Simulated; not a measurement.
# I6Rh2Pb2, a composed functional: a self-consistent calculation at fixed positions

Program: an electronic-structure code (development build), plane waves with its own PAW datasets. The cell is a known structure type with other elements put in, at an estimated volume. It was generated, and needn't be a real material.

## Input

Lengths are in Å, energies in eV and positions fractional. Keys for the starting density, mixing and convergence are left out.

```yaml
crystal:
  lattice:
    - [4.444715, 0.0, 0.0]
    - [2.222358, -7.152388, 0.0]
    - [0.0, 0.0, -11.394808]
  atoms:
    - { symbol: I, position: [0.9224, 0.1552, 0.75] }
    - { symbol: I, position: [0.0776, 0.8448, 0.25] }
    - { symbol: Rh, position: [0.2489, 0.5022, 0.75] }
    - { symbol: Rh, position: [0.7511, 0.4978, 0.25] }
    - { symbol: I, position: [0.6436, 0.7128, 0.9435] }
    - { symbol: I, position: [0.3564, 0.2872, 0.4435] }
    - { symbol: I, position: [0.3564, 0.2872, 0.0565] }
    - { symbol: I, position: [0.6436, 0.7128, 0.5565] }
    - { symbol: Pb, position: [0.0, 0.0, 0.0] }
    - { symbol: Pb, position: [0.0, 0.0, 0.5] }
kpoints:
  mp_grid: { grid: [4, 3, 2], shift: [0.0, 0.0, 0.5] }
magnetization:
  spin_polarized: false
scf:
  occupations: { method: methfessel_paxton, width: 0.2441 }
  lower_state_search: "off"
hamiltonian:
  pseudopotentials: { kind: paw }
  xc:
    exchange: { pbe: { weight: 1.0, kappa: 1.189, mu: 0.1774 } }
    correlation: pbe
basis:
  ecutwfc: 420
```

## Result

- Free energy: -81294.9518 eV per cell, -8129.4952 eV per atom (its zero depends on the PAW datasets)
- Energy extrapolated to zero smearing: -81294.9282 eV per cell
- Valence electrons: 164
- k-points at the start of the run: 7
- Spin: not polarised

Electrons near each atom are the smooth valence density's integral over a sphere (radii in Å: I 1.40, Rh 1.40, Pb 1.40). The spheres may overlap, only waves up to 11 Å⁻¹ are summed, and the values aren't ionic charges.

| Atom | Electrons |
|---|---|
| I 1 | 15.05 |
| I 2 | 15.05 |
| Rh 3 | 15.62 |
| Rh 4 | 15.62 |
| I 5 | 15.05 |
| I 6 | 15.05 |
| I 7 | 15.05 |
| I 8 | 15.05 |
| Pb 9 | 11.92 |
| Pb 10 | 11.92 |

Long-wave Fourier components of the smooth valence density, as its integral over the cell times exp(-iG·r), in electrons:

| h k l | d, Å | Re | Im |
|---|---|---|---|
| 0 1 0 | 7.152 | -3.70 | 0.00 |
| 0 1 1 | 6.058 | 4.03 | 0.00 |
| 0 1 -1 | 6.058 | -4.03 | 0.00 |
| 0 0 2 | 5.697 | 8.02 | 0.00 |
| 0 1 2 | 4.456 | 23.3 | 0.00 |
| 0 1 -2 | 4.456 | 23.3 | 0.00 |
| 1 0 0 | 4.245 | 10.5 | 0.00 |
| 1 1 0 | 4.245 | 10.5 | 0.00 |
| 1 0 1 | 3.978 | 0.67 | 0.00 |
| 1 0 -1 | 3.978 | -0.67 | 0.00 |
| 1 1 1 | 3.978 | -0.67 | 0.00 |
| 1 1 -1 | 3.978 | 0.67 | 0.00 |
| 0 2 0 | 3.576 | -8.21 | 0.00 |
| 0 2 1 | 3.412 | 28.3 | 0.00 |

This state isn't known to be the ground state.
